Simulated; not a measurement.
# I2O2Sc2Te, r2SCAN: a self-consistent calculation at fixed positions

Program: an electronic-structure code (development build), plane waves with its own PAW datasets. The cell is a crystal's, with a point defect. It was generated, and needn't be a real material.

## Input

Lengths are in Å, energies in eV and positions fractional. Keys for the starting density, mixing and convergence are left out.

```yaml
crystal:
  lattice:
    - [4.122094, 0.107799, -0.01122]
    - [0.120059, 4.49269, 0.062688]
    - [-0.027493, 0.137921, 9.430314]
  atoms:
    - { symbol: I, position: [0.249881, 0.225121, 0.166408] }
    - { symbol: I, position: [0.723758, 0.745402, 0.844319] }
    - { symbol: O, position: [0.734477, 0.770529, 0.470281] }
    - { symbol: O, position: [0.277921, 0.268893, 0.529793] }
    - { symbol: Sc, position: [0.735804, 0.242572, 0.398761] }
    - { symbol: Sc, position: [0.286046, 0.723332, 0.590985] }
    - { symbol: Te, position: [0.257692, 0.791201, 0.004537] }
kpoints:
  mp_grid: { grid: [5, 4, 2], shift: [0.5, 0.5, 0.0] }
magnetization:
  spin_polarized: false
scf:
  occupations: { method: fermi_dirac }
  lower_state_search: "off"
hamiltonian:
  pseudopotentials: { kind: paw }
  xc: r2scan
basis:
  ecutwfc: 500
```

## Result

- Free energy: -27470.3434 eV per cell, -3924.3348 eV per atom (its zero depends on the PAW datasets)
- Energy extrapolated to zero smearing: -27470.2804 eV per cell
- Valence electrons: 84
- k-points at the start of the run: 20
- Spin: not polarised

Electrons near each atom are the smooth valence density's integral over a sphere (radii in Å: I 1.40, O 0.95, Sc 1.40, Te 1.40). The spheres may overlap, only waves up to 11 Å⁻¹ are summed, and the values aren't ionic charges.

| Atom | Electrons |
|---|---|
| I 1 | 15.29 |
| I 2 | 15.35 |
| O 3 | 5.62 |
| O 4 | 5.61 |
| Sc 5 | 9.31 |
| Sc 6 | 9.37 |
| Te 7 | 14.55 |

Long-wave Fourier components of the smooth valence density, as its integral over the cell times exp(-iG·r), in electrons:

| h k l | d, Å | Re | Im |
|---|---|---|---|
| 0 0 1 | 9.427 | 3.66 | -1.52 |
| 0 0 2 | 4.714 | 16.7 | 0.47 |
| 0 1 0 | 4.487 | 3.89 | 11.9 |
| 1 0 0 | 4.118 | -6.53 | -11.7 |
| 0 1 1 | 4.097 | -22.9 | 8.69 |
| 0 1 -1 | 4.007 | 31.6 | 14.9 |
| 1 0 -1 | 3.783 | 12.1 | -8.27 |
| 1 0 1 | 3.764 | -8.64 | -12.6 |
| 0 1 2 | 3.298 | -8.29 | 11.8 |
| 0 1 -2 | 3.204 | 11.1 | 11.6 |
| 0 0 3 | 3.142 | -15.9 | 1.53 |
| 1 1 0 | 3.117 | -7.74 | -4.62 |
| 1 0 -2 | 3.111 | 32.4 | -8.40 |
| 1 0 2 | 3.091 | -35.8 | -9.56 |

This state isn't known to be the ground state.
